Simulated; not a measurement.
# La2Se2O2Pt2S, a composed functional: a self-consistent calculation at fixed positions

Program: an electronic-structure code (development build), plane waves with its own PAW datasets. The cell is a crystal's, with a point defect. It was generated, and needn't be a real material.

## Input

Lengths are in Å, energies in eV and positions fractional. Keys for the starting density, mixing and convergence are left out.

```yaml
crystal:
  lattice:
    - [4.13071, -0.060985, -0.015844]
    - [-0.060985, 4.307357, -0.027061]
    - [-0.035306, -0.060304, 9.416685]
  atoms:
    - { symbol: La, position: [0.316483, 0.297336, 0.143527] }
    - { symbol: La, position: [0.77581, 0.711433, 0.877451] }
    - { symbol: Se, position: [0.220029, 0.26961, 0.690964] }
    - { symbol: Se, position: [0.759554, 0.771121, 0.311584] }
    - { symbol: O, position: [0.745504, 0.190969, 0.02564] }
    - { symbol: O, position: [0.252598, 0.729581, 0.964897] }
    - { symbol: Pt, position: [0.793001, 0.208061, 0.497796] }
    - { symbol: Pt, position: [0.194321, 0.763574, 0.506762] }
    - { symbol: S, position: [0.589611, 0.887137, 0.62256] }
kpoints:
  mp_grid: { grid: [4, 4, 2], shift: [0.0, 0.0, 0.5] }
magnetization:
  spin_polarized: false
scf:
  occupations: { method: fermi_dirac }
  lower_state_search: "off"
hamiltonian:
  pseudopotentials: { kind: paw }
  xc:
    exchange: { pbe: { weight: 1.0, kappa: 0.722, mu: 0.1106 } }
    correlation: lyp
basis:
  ecutwfc: 420
```

## Result

- Free energy: -49747.8255 eV per cell, -5527.5362 eV per atom (its zero depends on the PAW datasets)
- Energy extrapolated to zero smearing: -49747.7605 eV per cell
- Valence electrons: 108
- k-points at the start of the run: 16
- Spin: not polarised

Electrons near each atom are the smooth valence density's integral over a sphere (radii in Å: La 1.40, Se 1.40, O 0.95, Pt 1.40, S 1.32). The spheres may overlap, only waves up to 11 Å⁻¹ are summed, and the values aren't ionic charges.

| Atom | Electrons |
|---|---|
| La 1 | 8.25 |
| La 2 | 8.45 |
| Se 3 | 15.16 |
| Se 4 | 15.14 |
| O 5 | 5.66 |
| O 6 | 5.69 |
| Pt 7 | 17.45 |
| Pt 8 | 17.45 |
| S 9 | 6.62 |

Long-wave Fourier components of the smooth valence density, as its integral over the cell times exp(-iG·r), in electrons:

| h k l | d, Å | Re | Im |
|---|---|---|---|
| 0 0 1 | 9.416 | -24.7 | 3.90 |
| 0 0 2 | 4.708 | 18.2 | -3.89 |
| 0 1 0 | 4.306 | 5.76 | 3.59 |
| 1 0 0 | 4.129 | 6.48 | 3.11 |
| 0 1 -1 | 3.935 | -18.0 | -0.29 |
| 0 1 1 | 3.897 | 3.10 | -2.57 |
| 1 0 -1 | 3.793 | -24.0 | -2.94 |
| 1 0 1 | 3.771 | 8.41 | 0.97 |
| 0 1 -2 | 3.198 | 29.5 | 2.47 |
| 0 1 2 | 3.157 | -18.7 | 0.95 |
| 0 0 3 | 3.139 | 0.68 | 4.67 |
| 1 0 -2 | 3.117 | 24.3 | -1.92 |
| 1 0 2 | 3.092 | -14.3 | 4.90 |
| 1 -1 0 | 3.024 | 0.32 | 7.77 |

This state isn't known to be the ground state.
